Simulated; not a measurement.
# SrLiZnN2, a composed functional: a self-consistent calculation at fixed positions

Program: an electronic-structure code (development build), plane waves with its own PAW datasets. The cell is a crystal's, with a point defect. It was generated, and needn't be a real material.

## Input

Lengths are in Å, energies in eV and positions fractional. Keys for the starting density, mixing and convergence are left out.

```yaml
crystal:
  lattice:
    - [0.043454, 3.595633, -0.014052]
    - [3.467235, 0.043454, -0.045818]
    - [1.832177, 1.843107, -5.940657]
  atoms:
    - { symbol: Sr, position: [0.342913, 0.338116, 0.321695] }
    - { symbol: Li, position: [0.660525, 0.6628, 0.67738] }
    - { symbol: Zn, position: [0.988992, 0.004124, 0.999359] }
    - { symbol: "N", position: [0.143427, 0.153675, 0.710659] }
    - { symbol: "N", position: [0.847709, 0.847843, 0.29295] }
kpoints:
  mp_grid: { grid: [5, 5, 3], shift: [0.0, 0.5, 0.5] }
magnetization:
  spin_polarized: false
scf:
  occupations: { method: fermi_dirac }
  lower_state_search: "off"
hamiltonian:
  pseudopotentials: { kind: paw }
  xc:
    exchange: { pbe: { weight: 1.0, kappa: 1.258, mu: 0.1819 } }
    correlation: pbe
basis:
  ecutwfc: 420
```

## Result

- Free energy: -7799.2399 eV per cell, -1559.8480 eV per atom (its zero depends on the PAW datasets)
- Energy extrapolated to zero smearing: -7799.1868 eV per cell
- Valence electrons: 35
- k-points at the start of the run: 38
- Spin: not polarised

Electrons near each atom are the smooth valence density's integral over a sphere (radii in Å: Sr 1.40, Li 1.40, Zn 1.40, N 1.02). The spheres may overlap, only waves up to 11 Å⁻¹ are summed, and the values aren't ionic charges.

| Atom | Electrons |
|---|---|
| Sr 1 | 8.36 |
| Li 2 | 2.63 |
| Zn 3 | 12.56 |
| N 4 | 4.78 |
| N 5 | 4.90 |

Long-wave Fourier components of the smooth valence density, as its integral over the cell times exp(-iG·r), in electrons:

| h k l | d, Å | Re | Im |
|---|---|---|---|
| 0 0 1 | 5.909 | 3.70 | -4.81 |
| 1 0 1 | 3.446 | 9.94 | 3.71 |
| 1 0 0 | 3.432 | 9.52 | -2.08 |
| 0 1 1 | 3.349 | 9.89 | 2.53 |
| 0 1 0 | 3.302 | 9.36 | -3.02 |
| 0 0 2 | 2.954 | -1.80 | 2.38 |
| 1 0 2 | 2.665 | 7.87 | 0.75 |
| 1 0 -1 | 2.646 | 7.76 | -0.05 |
| 0 1 2 | 2.636 | 7.88 | 0.28 |
| 0 1 -1 | 2.569 | 7.56 | -0.50 |
| 1 1 1 | 2.526 | 18.7 | 0.37 |
| 1 -1 0 | 2.465 | 18.2 | 0.80 |
| 1 1 2 | 2.343 | 3.89 | -1.17 |
| 1 1 0 | 2.303 | 3.36 | 1.77 |

This state isn't known to be the ground state.
